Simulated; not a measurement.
# TeIBi, PBE: a self-consistent calculation at fixed positions

Program: an electronic-structure code (development build), plane waves with its own PAW datasets. The cell is strained, with displaced atoms. It was generated, and needn't be a real material.

## Input

Lengths are in Å, energies in eV and positions fractional. Keys for the starting density, mixing and convergence are left out.

```yaml
crystal:
  lattice:
    - [4.38215, 0.043474, 0.036749]
    - [-2.153425, 3.710023, -0.033223]
    - [0.057795, -0.026965, 6.85622]
  atoms:
    - { symbol: Te, position: [0.649437, 0.367237, 0.469001] }
    - { symbol: I, position: [0.391277, 0.726867, 0.749251] }
    - { symbol: Bi, position: [0.071006, 0.042758, 0.994025] }
kpoints:
  mp_grid: { grid: [5, 5, 3], shift: [0.5, 0.5, 0.0] }
magnetization:
  spin_polarized: false
scf:
  occupations: { method: fermi_dirac }
  lower_state_search: "off"
hamiltonian:
  pseudopotentials: { kind: paw }
  xc: pbe
basis:
  ecutwfc: 420
```

## Result

- Free energy: -26887.6083 eV per cell, -8962.5361 eV per atom (its zero depends on the PAW datasets)
- Energy extrapolated to zero smearing: -26887.5868 eV per cell
- Valence electrons: 48
- k-points at the start of the run: 38
- Spin: not polarised

Electrons near each atom are the smooth valence density's integral over a sphere (radii in Å: Te 1.40, I 1.40, Bi 1.40). The spheres may overlap, only waves up to 11 Å⁻¹ are summed, and the values aren't ionic charges.

| Atom | Electrons |
|---|---|
| Te 1 | 14.00 |
| I 2 | 15.02 |
| Bi 3 | 12.73 |

Long-wave Fourier components of the smooth valence density, as its integral over the cell times exp(-iG·r), in electrons:

| h k l | d, Å | Re | Im |
|---|---|---|---|
| 0 0 1 | 6.855 | -1.16 | 12.7 |
| 1 0 0 | 3.812 | -7.04 | -2.71 |
| 1 -1 0 | 3.745 | 1.18 | -2.42 |
| 0 1 0 | 3.731 | 0.09 | 0.91 |
| 0 0 2 | 3.428 | 7.44 | 4.61 |
| 1 0 1 | 3.346 | 22.5 | -18.9 |
| 1 0 -1 | 3.317 | 5.12 | -4.77 |
| 1 -1 1 | 3.313 | -0.63 | 3.38 |
| 0 1 -1 | 3.288 | 27.0 | 4.99 |
| 0 1 1 | 3.266 | 2.88 | 5.06 |
| 1 -1 -1 | 3.261 | 21.4 | 12.9 |
| 1 0 2 | 2.562 | 6.05 | 7.34 |
| 1 -1 2 | 2.552 | 12.4 | -15.9 |
| 1 0 -2 | 2.535 | 10.3 | 9.88 |

This state isn't known to be the ground state.
